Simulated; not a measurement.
# Si2LuRh2, r2SCAN: a self-consistent calculation at fixed positions

Program: an electronic-structure code (development build), plane waves with its own PAW datasets. The cell is strained, with displaced atoms. It was generated, and needn't be a real material.

## Input

Lengths are in Å, energies in eV and positions fractional. Keys for the starting density, mixing and convergence are left out.

```yaml
crystal:
  lattice:
    - [0.009467, 4.047727, 0.089495]
    - [4.088797, 0.009467, -0.040002]
    - [2.098223, 1.918767, -4.951542]
  atoms:
    - { symbol: Si, position: [0.295549, 0.304366, 0.304077] }
    - { symbol: Si, position: [0.696351, 0.624288, 0.719126] }
    - { symbol: Lu, position: [0.001499, 0.953977, 0.014553] }
    - { symbol: Rh, position: [0.730119, 0.262417, 0.531549] }
    - { symbol: Rh, position: [0.238125, 0.772489, 0.500821] }
kpoints:
  mp_grid: { grid: [5, 5, 4], shift: [0.5, 0.0, 0.5] }
magnetization:
  spin_polarized: false
scf:
  occupations: { method: fermi_dirac }
  lower_state_search: "off"
hamiltonian:
  pseudopotentials: { kind: paw }
  xc: r2scan
basis:
  ecutwfc: 500
```

## Result

- Free energy: -28855.6600 eV per cell, -5771.1320 eV per atom (its zero depends on the PAW datasets)
- Energy extrapolated to zero smearing: -28855.6172 eV per cell
- Valence electrons: 67
- k-points at the start of the run: 50
- Spin: not polarised

Electrons near each atom are the smooth valence density's integral over a sphere (radii in Å: Si 1.40, Lu 1.40, Rh 1.40). The spheres may overlap, only waves up to 11 Å⁻¹ are summed, and the values aren't ionic charges.

| Atom | Electrons |
|---|---|
| Si 1 | 4.44 |
| Si 2 | 4.41 |
| Lu 3 | 22.74 |
| Rh 4 | 16.88 |
| Rh 5 | 16.99 |

Long-wave Fourier components of the smooth valence density, as its integral over the cell times exp(-iG·r), in electrons:

| h k l | d, Å | Re | Im |
|---|---|---|---|
| 0 0 1 | 4.972 | -8.35 | 1.03 |
| 0 1 1 | 3.808 | 18.1 | 3.09 |
| 1 0 0 | 3.806 | 17.6 | -0.28 |
| 0 1 0 | 3.755 | 17.3 | 4.98 |
| 1 0 1 | 3.690 | 14.2 | -1.78 |
| 1 1 1 | 2.883 | -2.57 | 5.84 |
| 1 -1 0 | 2.868 | -2.58 | -9.70 |
| 1 0 -1 | 2.621 | 19.3 | 1.88 |
| 0 1 2 | 2.600 | 13.9 | 2.74 |
| 0 1 -1 | 2.550 | 13.0 | 6.12 |
| 1 -1 -1 | 2.534 | 31.7 | 2.58 |
| 1 1 0 | 2.513 | 32.0 | 3.77 |
| 1 0 2 | 2.510 | 18.8 | -3.34 |
| 0 0 2 | 2.486 | 31.0 | -6.13 |

This state isn't known to be the ground state.
